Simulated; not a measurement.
# F6NaMnCs2, r2SCAN: a self-consistent calculation at fixed positions

Program: an electronic-structure code (development build), plane waves with its own PAW datasets. The cell matches entry 1535062 of the Crystallography Open Database, at 1.010 times its volume per atom.

## Input

Lengths are in Å, energies in eV and positions fractional. Keys for the starting density, mixing and convergence are left out.

```yaml
crystal:
  lattice:
    - [0.0, 4.395175, 4.395175]
    - [4.395175, 0.0, 4.395175]
    - [4.395175, 4.395175, 0.0]
  atoms:
    - { symbol: F, position: [0.785, 0.215, 0.215] }
    - { symbol: F, position: [0.215, 0.785, 0.215] }
    - { symbol: F, position: [0.215, 0.785, 0.785] }
    - { symbol: F, position: [0.785, 0.215, 0.785] }
    - { symbol: F, position: [0.215, 0.215, 0.785] }
    - { symbol: F, position: [0.785, 0.785, 0.215] }
    - { symbol: Na, position: [0.5, 0.5, 0.5] }
    - { symbol: Mn, position: [0.0, 0.0, 0.0] }
    - { symbol: Cs, position: [0.25, 0.25, 0.25] }
    - { symbol: Cs, position: [0.75, 0.75, 0.75] }
kpoints:
  mp_grid: { grid: [4, 4, 4], shift: [0.0, 0.0, 0.0] }
magnetization:
  spin_polarized: false
scf:
  occupations: { method: fermi_dirac, width: 0.0604 }
  lower_state_search: "off"
hamiltonian:
  pseudopotentials: { kind: paw }
  xc: r2scan
basis:
  ecutwfc: 500
```

## Result

- Free energy: -21633.1523 eV per cell, -2163.3152 eV per atom (its zero depends on the PAW datasets)
- Energy extrapolated to zero smearing: -21633.0391 eV per cell
- Valence electrons: 84
- k-points at the start of the run: 8
- Spin: not polarised

Electrons near each atom are the smooth valence density's integral over a sphere (radii in Å: F 0.96, Na 1.40, Mn 1.40, Cs 1.40). The spheres may overlap, only waves up to 11 Å⁻¹ are summed, and the values aren't ionic charges.

| Atom | Electrons |
|---|---|
| F 1 | 6.74 |
| F 2 | 6.74 |
| F 3 | 6.74 |
| F 4 | 6.74 |
| F 5 | 6.74 |
| F 6 | 6.74 |
| Na 7 | 8.18 |
| Mn 8 | 15.65 |
| Cs 9 | 6.70 |
| Cs 10 | 6.70 |

Long-wave Fourier components of the smooth valence density, as its integral over the cell times exp(-iG·r), in electrons:

| h k l | d, Å | Re | Im |
|---|---|---|---|
| 0 0 1 | 5.075 | 13.5 | 0.00 |
| 0 1 0 | 5.075 | 13.5 | 0.00 |
| 1 0 0 | 5.075 | 13.5 | 0.00 |
| 1 1 1 | 5.075 | 13.5 | 0.00 |
| 0 1 1 | 4.395 | 23.1 | 0.00 |
| 1 0 1 | 4.395 | 23.1 | 0.00 |
| 1 1 0 | 4.395 | 23.1 | 0.00 |
| 0 1 -1 | 3.108 | 14.4 | 0.00 |
| 1 0 -1 | 3.108 | 14.4 | 0.00 |
| 1 1 2 | 3.108 | 14.4 | 0.00 |
| 1 2 1 | 3.108 | 14.4 | 0.00 |
| 1 -1 0 | 3.108 | 14.4 | 0.00 |
| 2 1 1 | 3.108 | 14.4 | 0.00 |
| 1 2 2 | 2.650 | 1.31 | 0.00 |

This state isn't known to be the ground state.
